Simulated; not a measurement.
# O2Ru4Mn4Bi4, PBE +U: a self-consistent calculation at fixed positions

Program: an electronic-structure code (development build), plane waves with its own PAW datasets. The cell is a known structure type with other elements put in, then strained and with its atoms displaced. It was generated, and needn't be a real material.

## Input

Lengths are in Å, energies in eV and positions fractional. Keys for the starting density, mixing and convergence are left out.

```yaml
crystal:
  lattice:
    - [2.223806, 3.802013, -0.027375]
    - [-2.145914, 3.757041, -0.019028]
    - [-0.034927, -0.112101, 18.333992]
  atoms:
    - { symbol: O, position: [0.29044, 0.369125, 0.748304] }
    - { symbol: O, position: [0.662596, 0.684, 0.253134] }
    - { symbol: Ru, position: [0.023744, 0.973163, 0.004101], spin: 2.0 }
    - { symbol: Ru, position: [0.012885, 0.972661, 0.502434], spin: 2.0 }
    - { symbol: Mn, position: [0.344485, 0.348607, 0.653217], spin: 4.5 }
    - { symbol: Mn, position: [0.666377, 0.64809, 0.143086], spin: 4.5 }
    - { symbol: Mn, position: [0.35248, 0.327369, 0.850289], spin: 4.5 }
    - { symbol: Mn, position: [0.679468, 0.68645, 0.348768], spin: 4.5 }
    - { symbol: Bi, position: [0.331916, 0.356247, 0.387399] }
    - { symbol: Bi, position: [0.65527, 0.671463, 0.889286] }
    - { symbol: Bi, position: [0.349746, 0.299463, 0.113375] }
    - { symbol: Bi, position: [0.654752, 0.689069, 0.612175] }
    - { symbol: Ru, position: [0.002167, 0.998336, 0.246834], spin: 2.0 }
    - { symbol: Ru, position: [0.999885, 0.990394, 0.749185], spin: 2.0 }
kpoints:
  mp_grid: { grid: [5, 5, 1], shift: [0.0, 0.0, 0.5] }
magnetization:
  spin_polarized: true
scf:
  occupations: { method: fermi_dirac }
  lower_state_search: full
hamiltonian:
  pseudopotentials: { kind: paw }
  xc: pbe
  hubbard:
    projectors: all-electron-ortho-atomic
    sites:
      - { species: Mn, l: d, u_eff: 4.44 }
      - { species: Ru, l: d, u_eff: 1.95 }
total_charge: -2
basis:
  ecutwfc: 420
```

## Result

- Free energy: -89779.6133 eV per cell, -6412.8295 eV per atom (its zero depends on the PAW datasets)
- Energy extrapolated to zero smearing: -89779.5403 eV per cell
- Valence electrons: 198
- k-points at the start of the run: 13
- Spin: collinear
- Total spin moment of the cell: about 8.2 μB

Electrons near each atom are the smooth valence density's integral over a sphere (radii in Å: O 0.95, Ru 1.40, Mn 1.40, Bi 1.40). The spheres may overlap, only waves up to 11 Å⁻¹ are summed, and the values aren't ionic charges. The spin moments are the program's own, from other spheres that don't overlap.

| Atom | Electrons | Spin moment, μB |
|---|---|---|
| O 1 | 5.78 | 0.04 |
| O 2 | 5.74 | -0.05 |
| Ru 3 | 14.66 | 2.22 |
| Ru 4 | 14.63 | 2.33 |
| Mn 5 | 14.88 | 3.37 |
| Mn 6 | 14.44 | -3.75 |
| Mn 7 | 14.57 | 3.59 |
| Mn 8 | 14.91 | 3.35 |
| Bi 9 | 13.12 | -0.09 |
| Bi 10 | 13.13 | -0.08 |
| Bi 11 | 13.19 | 0.02 |
| Bi 12 | 13.12 | -0.07 |
| Ru 13 | 14.64 | -2.20 |
| Ru 14 | 14.73 | -1.85 |

Long-wave Fourier components of the smooth valence density, as its integral over the cell times exp(-iG·r), in electrons:

| h k l | d, Å | Re | Im |
|---|---|---|---|
| 0 0 1 | 18.333 | 0.97 | 0.10 |
| 0 0 2 | 9.166 | -19.8 | -2.16 |
| 0 0 3 | 6.111 | 1.00 | -2.18 |
| 0 0 4 | 4.583 | -21.7 | -1.72 |
| 1 0 0 | 3.817 | -4.01 | -2.00 |
| 1 1 0 | 3.779 | -0.47 | 4.21 |
| 0 1 0 | 3.749 | -0.75 | 6.62 |
| 1 0 -1 | 3.743 | -21.2 | 1.17 |
| 1 0 1 | 3.729 | 17.9 | -1.41 |
| 1 1 -1 | 3.710 | 20.4 | -6.11 |
| 1 1 1 | 3.692 | -19.5 | -1.39 |
| 0 1 -1 | 3.675 | -16.4 | -0.96 |
| 0 1 1 | 3.671 | 17.9 | -4.33 |
| 0 0 5 | 3.667 | -4.23 | 0.16 |

This state isn't known to be the ground state.
